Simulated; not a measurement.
# Lu2Rh4, PBE: a self-consistent calculation at fixed positions

Program: an electronic-structure code (development build), plane waves with its own PAW datasets. The cell is a known structure type with other elements put in, then strained and with its atoms displaced. It was generated, and needn't be a real material.

## Input

Lengths are in Å, energies in eV and positions fractional. Keys for the starting density, mixing and convergence are left out.

```yaml
crystal:
  lattice:
    - [-0.013289, 3.589658, 3.599023]
    - [3.61346, -0.033592, 3.619326]
    - [3.651497, 3.647997, -0.071628]
  atoms:
    - { symbol: Lu, position: [0.019407, 0.999733, 0.992312] }
    - { symbol: Lu, position: [0.258086, 0.267879, 0.228812] }
    - { symbol: Rh, position: [0.612529, 0.613795, 0.638505] }
    - { symbol: Rh, position: [0.127539, 0.60096, 0.648196] }
    - { symbol: Rh, position: [0.608272, 0.634674, 0.144444] }
    - { symbol: Rh, position: [0.628443, 0.108606, 0.622435] }
kpoints:
  mp_grid: { grid: [4, 4, 4], shift: [0.0, 0.5, 0.0] }
magnetization:
  spin_polarized: false
scf:
  occupations: { method: fermi_dirac }
  lower_state_search: "off"
hamiltonian:
  pseudopotentials: { kind: paw }
  xc: pbe
basis:
  ecutwfc: 420
```

## Result

- Free energy: -55080.2522 eV per cell, -9180.0420 eV per atom (its zero depends on the PAW datasets)
- Energy extrapolated to zero smearing: -55080.1950 eV per cell
- Valence electrons: 118
- k-points at the start of the run: 32
- Spin: not polarised

Electrons near each atom are the smooth valence density's integral over a sphere (radii in Å: Lu 1.40, Rh 1.40). The spheres may overlap, only waves up to 11 Å⁻¹ are summed, and the values aren't ionic charges.

| Atom | Electrons |
|---|---|
| Lu 1 | 23.07 |
| Lu 2 | 23.08 |
| Rh 3 | 16.65 |
| Rh 4 | 16.64 |
| Rh 5 | 16.60 |
| Rh 6 | 16.60 |

Long-wave Fourier components of the smooth valence density, as the integral over the cell of the density times exp(-iG·r), in electrons:

| h k l | d, Å | Re | Im |
|---|---|---|---|
| 0 0 1 | 4.268 | 4.98 | 0.64 |
| 0 1 0 | 4.209 | -1.36 | -1.85 |
| 1 0 0 | 4.177 | -1.40 | -5.56 |
| 1 1 1 | 4.157 | 1.48 | 0.48 |
| 1 1 0 | 3.644 | -0.18 | 0.80 |
| 0 1 1 | 3.639 | 0.64 | 0.27 |
| 1 0 1 | 3.635 | 2.06 | -3.12 |
| 0 1 -1 | 2.606 | 30.3 | -1.74 |
| 1 0 -1 | 2.593 | 30.9 | -7.69 |
| 1 1 2 | 2.580 | 31.0 | 2.89 |
| 1 -1 0 | 2.563 | 30.8 | 3.34 |
| 1 2 1 | 2.557 | 30.8 | -6.35 |
| 2 1 1 | 2.542 | 30.5 | -4.34 |
| 1 1 -1 | 2.222 | 22.0 | -24.9 |

This state isn't known to be the ground state.
